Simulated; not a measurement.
# Pd4B2, a composed functional: a self-consistent calculation at fixed positions

Program: an electronic-structure code (development build), plane waves with its own PAW datasets. The cell is a known structure type with other elements put in, at an estimated volume. It was generated, and needn't be a real material.

## Input

Lengths are in Å, energies in eV and positions fractional. Keys for the starting density, mixing and convergence are left out.

```yaml
crystal:
  lattice:
    - [0.0, 3.26582719, 3.26582719]
    - [3.26582719, 0.0, 3.26582719]
    - [3.26582719, 3.26582719, 0.0]
  atoms:
    - { symbol: Pd, position: [0.625, 0.625, 0.625] }
    - { symbol: Pd, position: [0.125, 0.625, 0.625] }
    - { symbol: Pd, position: [0.625, 0.625, 0.125] }
    - { symbol: Pd, position: [0.625, 0.125, 0.625] }
    - { symbol: B, position: [0.0, 0.0, 0.0] }
    - { symbol: B, position: [0.25, 0.25, 0.25] }
kpoints:
  mp_grid: { grid: [5, 5, 5], shift: [0.0, 0.0, 0.0] }
magnetization:
  spin_polarized: false
scf:
  occupations: { method: fermi_dirac }
  lower_state_search: "off"
hamiltonian:
  pseudopotentials: { kind: paw }
  xc:
    exchange: { pbe: { weight: 1.0, kappa: 0.666, mu: 0.1198 } }
    correlation: pbe
basis:
  ecutwfc: 420
```

## Result

- Free energy: -27867.8427 eV per cell, -4644.6404 eV per atom (its zero depends on the PAW datasets)
- Energy extrapolated to zero smearing: -27867.7666 eV per cell
- Valence electrons: 78
- k-points at the start of the run: 10
- Spin: not polarised

Electrons near each atom are the smooth valence density's integral over a sphere (radii in Å: Pd 1.40, B 1.15). The spheres may overlap, only waves up to 11 Å⁻¹ are summed, and the values aren't ionic charges.

| Atom | Electrons |
|---|---|
| Pd 1 | 18.43 |
| Pd 2 | 18.43 |
| Pd 3 | 18.43 |
| Pd 4 | 18.43 |
| B 5 | 2.19 |
| B 6 | 2.19 |

Long-wave Fourier components of the smooth valence density, as its integral over the cell times exp(-iG·r), in electrons:

| h k l | d, Å | Re | Im |
|---|---|---|---|
| 0 1 0 | 3.771 | -17.4 | 17.4 |
| 1 0 0 | 3.771 | -17.4 | 17.4 |
| 0 0 1 | 3.771 | -17.4 | 17.4 |
| 1 1 1 | 3.771 | -17.4 | -17.4 |
| 1 -1 0 | 2.309 | 1.22 | 0.00 |
| 0 1 -1 | 2.309 | 1.22 | 0.00 |
| 1 0 -1 | 2.309 | 1.22 | 0.00 |
| 1 2 1 | 2.309 | 1.22 | 0.00 |
| 2 1 1 | 2.309 | 1.22 | 0.00 |
| 1 1 2 | 2.309 | 1.22 | 0.00 |
| 0 2 1 | 1.969 | 10.5 | 10.5 |
| 1 1 -1 | 1.969 | 10.5 | -10.5 |
| 1 2 0 | 1.969 | 10.5 | 10.5 |
| 1 -1 1 | 1.969 | 10.5 | -10.5 |

This state isn't known to be the ground state.
